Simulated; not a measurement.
# CTi, r2SCAN: a self-consistent calculation at fixed positions

Program: an electronic-structure code (development build), plane waves with its own PAW datasets. The cell is a known structure type with other elements put in, at an estimated volume. It was generated, and needn't be a real material.

## Input

Lengths are in Å, energies in eV and positions fractional. Keys for the starting density, mixing and convergence are left out.

```yaml
crystal:
  lattice:
    - [1.4018602, 2.42802118, 0.0]
    - [-1.40182067, 2.42802118, 0.0]
    - [0.0, 0.0, 2.74287496]
  atoms:
    - { symbol: C, position: [0.66667, 0.66666, 0.5] }
    - { symbol: Ti, position: [0.0, 0.0, 0.0] }
kpoints:
  mp_grid: { grid: [7, 7, 7], shift: [0.0, 0.0, 0.0] }
magnetization:
  spin_polarized: false
scf:
  occupations: { method: fermi_dirac }
  lower_state_search: "off"
hamiltonian:
  pseudopotentials: { kind: paw }
  xc: r2scan
basis:
  ecutwfc: 500
```

## Result

- Free energy: -2756.1419 eV per cell, -1378.0710 eV per atom (its zero depends on the PAW datasets)
- Energy extrapolated to zero smearing: -2756.1312 eV per cell
- Valence electrons: 16
- k-points at the start of the run: 100
- Spin: not polarised

Electrons near each atom are the smooth valence density's integral over a sphere (radii in Å: C 1.06, Ti 1.40). The spheres may overlap, only waves up to 11 Å⁻¹ are summed, and the values aren't ionic charges.

| Atom | Electrons |
|---|---|
| C 1 | 4.06 |
| Ti 2 | 11.89 |

Long-wave Fourier components of the smooth valence density, as its integral over the cell times exp(-iG·r), in electrons:

| h k l | d, Å | Re | Im |
|---|---|---|---|
| 0 0 1 | 2.743 | 4.43 | 0.00 |
| 1 0 0 | 2.428 | 5.18 | 1.69 |
| 0 1 0 | 2.428 | 5.18 | 1.69 |
| 1 1 0 | 2.428 | 5.18 | -1.69 |
| 1 0 1 | 1.818 | 4.69 | -0.74 |
| 1 0 -1 | 1.818 | 4.69 | -0.74 |
| 0 1 1 | 1.818 | 4.69 | -0.74 |
| 0 1 -1 | 1.818 | 4.69 | -0.74 |
| 1 1 1 | 1.818 | 4.69 | 0.74 |
| 1 1 -1 | 1.818 | 4.69 | 0.74 |
| 1 -1 0 | 1.402 | 2.88 | 0.00 |
| 2 1 0 | 1.402 | 2.88 | 0.00 |
| 1 2 0 | 1.402 | 2.88 | 0.00 |
| 0 0 2 | 1.371 | 2.58 | 0.00 |

This state isn't known to be the ground state.
